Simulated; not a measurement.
# Cu2Si2Sm2, PBE: a self-consistent calculation at fixed positions

Program: an electronic-structure code (development build), plane waves with its own PAW datasets. The cell is strained, with displaced atoms. It was generated, and needn't be a real material.

## Input

Lengths are in Å, energies in eV and positions fractional. Keys for the starting density, mixing and convergence are left out.

```yaml
crystal:
  lattice:
    - [4.208779, 0.078076, 0.003]
    - [-2.036773, 3.622263, 0.065596]
    - [0.005498, 0.141974, 7.634398]
  atoms:
    - { symbol: Cu, position: [0.338054, 0.693966, 0.235941], spin: 1.0 }
    - { symbol: Cu, position: [0.663663, 0.314788, 0.756951], spin: -1.0 }
    - { symbol: Si, position: [0.351906, 0.660029, 0.737139] }
    - { symbol: Si, position: [0.672573, 0.347302, 0.257052] }
    - { symbol: Sm, position: [0.037621, 0.003467, 0.998645], spin: 5.0 }
    - { symbol: Sm, position: [0.97377, 0.00178, 0.501262], spin: -5.0 }
kpoints:
  mp_grid: { grid: [5, 5, 3], shift: [0.5, 0.0, 0.5] }
magnetization:
  spin_polarized: true
scf:
  occupations: { method: fermi_dirac }
hamiltonian:
  pseudopotentials: { kind: paw }
  xc: pbe
basis:
  ecutwfc: 420
```

## Result

- Free energy: -31013.8831 eV per cell, -5168.9805 eV per atom (its zero depends on the PAW datasets)
- Energy extrapolated to zero smearing: -31013.6461 eV per cell
- Valence electrons: 78
- k-points at the start of the run: 38
- Spin: collinear
- Total spin moment of the cell: about 0.1 μB

Electrons near each atom are the smooth valence density's integral over a sphere (radii in Å: Cu 1.40, Si 1.40, Sm 1.40). The spheres may overlap, only waves up to 11 Å⁻¹ are summed, and the values aren't ionic charges. The spin moments are the program's own, from other spheres that don't overlap.

| Atom | Electrons | Spin moment, μB |
|---|---|---|
| Cu 1 | 18.69 | 0.01 |
| Cu 2 | 18.71 | 0.01 |
| Si 3 | 3.44 | 0.01 |
| Si 4 | 3.41 | 0.01 |
| Sm 5 | 13.74 | 5.43 |
| Sm 6 | 13.79 | -5.42 |

Long-wave Fourier components of the smooth valence density, as the integral over the cell of the density times exp(-iG·r), in electrons:

| h k l | d, Å | Re | Im |
|---|---|---|---|
| 0 0 1 | 7.630 | 1.96 | 0.28 |
| 0 0 2 | 3.815 | -14.1 | -1.55 |
| 1 0 0 | 3.706 | 1.95 | -0.49 |
| 0 1 0 | 3.658 | 6.98 | 0.03 |
| 1 -1 0 | 3.590 | -0.23 | -0.72 |
| 1 0 1 | 3.359 | -24.6 | -4.31 |
| 0 1 1 | 3.347 | 25.2 | -0.08 |
| 1 0 -1 | 3.309 | 22.4 | -4.40 |
| 1 -1 -1 | 3.271 | -22.8 | -4.01 |
| 0 1 -1 | 3.252 | -26.3 | 1.08 |
| 1 -1 1 | 3.226 | 20.3 | -2.35 |
| 0 1 2 | 2.690 | 30.0 | -0.01 |
| 1 0 2 | 2.684 | 27.0 | -0.10 |
| 1 -1 -2 | 2.638 | 28.6 | -0.61 |

This state isn't known to be the ground state. An open f shell has many self-consistent states, and a run often ends in a higher one.
